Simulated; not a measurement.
# Nb2S2Sb, PBEsol: a self-consistent calculation at fixed positions

Program: an electronic-structure code (development build), plane waves with its own PAW datasets. The cell is a known structure type with other elements put in, at an estimated volume. It was generated, and needn't be a real material.

## Input

Lengths are in Å, energies in eV and positions fractional. Keys for the starting density, mixing and convergence are left out.

```yaml
crystal:
  lattice:
    - [1.78707996, 3.09530661, 0.0]
    - [-1.78707996, 3.09530661, 0.0]
    - [0.0, -2.0635374, 9.2665409]
  atoms:
    - { symbol: Nb, position: [0.374, 0.374, 0.122] }
    - { symbol: Nb, position: [0.626, 0.626, 0.878] }
    - { symbol: S, position: [0.23, 0.23, 0.69] }
    - { symbol: S, position: [0.77, 0.77, 0.31] }
    - { symbol: Sb, position: [0.0, 0.0, 0.0] }
kpoints:
  mp_grid: { grid: [6, 6, 2], shift: [0.0, 0.0, 0.5] }
magnetization:
  spin_polarized: false
scf:
  occupations: { method: fermi_dirac }
  lower_state_search: "off"
hamiltonian:
  pseudopotentials: { kind: paw }
  xc: pbesol
basis:
  ecutwfc: 420
```

## Result

- Free energy: -17164.3692 eV per cell, -3432.8738 eV per atom (its zero depends on the PAW datasets)
- Energy extrapolated to zero smearing: -17164.3061 eV per cell
- Valence electrons: 53
- k-points at the start of the run: 21
- Spin: not polarised

Electrons near each atom are the smooth valence density's integral over a sphere (radii in Å: Nb 1.40, S 1.32, Sb 1.40). The spheres may overlap, only waves up to 11 Å⁻¹ are summed, and the values aren't ionic charges.

| Atom | Electrons |
|---|---|
| Nb 1 | 12.02 |
| Nb 2 | 12.02 |
| S 3 | 5.12 |
| S 4 | 5.12 |
| Sb 5 | 14.73 |

Long-wave Fourier components of the smooth valence density, as its integral over the cell times exp(-iG·r), in electrons:

| h k l | d, Å | Re | Im |
|---|---|---|---|
| 0 0 1 | 9.267 | 27.2 | 0.00 |
| 0 0 2 | 4.633 | 6.40 | 0.00 |
| 0 0 3 | 3.089 | 4.82 | 0.00 |
| 0 1 0 | 3.076 | -0.08 | 0.00 |
| 1 0 0 | 3.076 | -0.08 | 0.00 |
| 1 1 -1 | 3.076 | -0.08 | 0.00 |
| 0 1 -1 | 3.021 | 3.68 | 0.00 |
| 1 0 -1 | 3.021 | 3.68 | 0.00 |
| 1 1 0 | 3.021 | 3.68 | 0.00 |
| 0 1 1 | 2.828 | -0.20 | 0.00 |
| 1 1 -2 | 2.828 | -0.20 | 0.00 |
| 1 0 1 | 2.828 | -0.20 | 0.00 |
| 0 1 -2 | 2.704 | 18.6 | 0.00 |
| 1 0 -2 | 2.704 | 18.6 | 0.00 |

This state isn't known to be the ground state.
